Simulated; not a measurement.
# S6Lu4, a composed functional: a self-consistent calculation at fixed positions

Program: an electronic-structure code (development build), plane waves with its own PAW datasets. The cell matches entry 1537314 of the Crystallography Open Database, at 1.030 times its volume per atom.

## Input

Lengths are in Å, energies in eV and positions fractional. Keys for the starting density, mixing and convergence are left out.

```yaml
crystal:
  lattice:
    - [3.174216, -2.167735, -5.607086]
    - [-3.174216, 6.011531, 0.0]
    - [4.105405, 2.167735, 5.607086]
  atoms:
    - { symbol: S, position: [0.5, 0.95, 0.75] }
    - { symbol: S, position: [0.8, 0.55, 0.75] }
    - { symbol: S, position: [0.2, 0.25, 0.75] }
    - { symbol: S, position: [0.5, 0.05, 0.25] }
    - { symbol: S, position: [0.2, 0.45, 0.25] }
    - { symbol: S, position: [0.8, 0.75, 0.25] }
    - { symbol: Lu, position: [0.7, 0.35, 0.05] }
    - { symbol: Lu, position: [0.3, 0.15, 0.45] }
    - { symbol: Lu, position: [0.3, 0.65, 0.95] }
    - { symbol: Lu, position: [0.7, 0.85, 0.55] }
kpoints:
  mp_grid: { grid: [2, 2, 2], shift: [0, 0, 0] }
magnetization:
  spin_polarized: false
scf:
  occupations: { method: methfessel_paxton, width: 0.0586 }
hamiltonian:
  pseudopotentials: { kind: paw }
  xc:
    exchange: hjs_pbesol
    correlation: pbesol
    exx: { coeff: 0.3, omega: 0.167 }
basis:
  ecutwfc: 420
```

## Result

The hybrid ran on the mesh above. Its free energy and density were then corrected to a 4×3×3 mesh, by adding the change that a PBEsol run showed between the two meshes.

- Free energy: -63968.1018 eV per cell, -6396.8102 eV per atom (its zero depends on the PAW datasets)
- Valence electrons: 136
- k-points at the start of the run: 4
- Spin: not polarised

Electrons near each atom are the smooth valence density's integral over a sphere (radii in Å: S 1.32, Lu 1.40). The spheres may overlap, only waves up to 11 Å⁻¹ are summed, and the values aren't ionic charges.

| Atom | Electrons |
|---|---|
| S 1 | 5.45 |
| S 2 | 5.45 |
| S 3 | 5.45 |
| S 4 | 5.45 |
| S 5 | 5.45 |
| S 6 | 5.45 |
| Lu 7 | 22.76 |
| Lu 8 | 22.76 |
| Lu 9 | 22.76 |
| Lu 10 | 22.76 |

Long-wave Fourier components of the smooth valence density, as its integral over the cell times exp(-iG·r), in electrons:

| h k l | d, Å | Re | Im |
|---|---|---|---|
| 1 0 0 | 4.958 | -29.5 | 0.00 |
| 0 1 -1 | 4.958 | -29.5 | 0.00 |
| 1 -1 -1 | 4.958 | -29.5 | 0.00 |
| 1 -1 1 | 3.624 | -58.1 | 0.00 |
| 0 1 1 | 3.624 | -58.1 | 0.00 |
| 1 0 -2 | 3.624 | -58.1 | 0.00 |
| 1 1 -1 | 3.399 | 63.8 | 0.00 |
| 2 -1 -1 | 3.399 | 63.8 | 0.00 |
| 1 -2 0 | 3.399 | 63.8 | 0.00 |
| 0 0 2 | 3.066 | 39.5 | 0.00 |
| 1 1 0 | 2.973 | -13.2 | 0.00 |
| 1 1 -2 | 2.973 | 13.2 | 0.00 |
| 2 -1 0 | 2.973 | 13.2 | 0.00 |
| 2 -1 -2 | 2.973 | -13.2 | 0.00 |

This state isn't known to be the ground state.
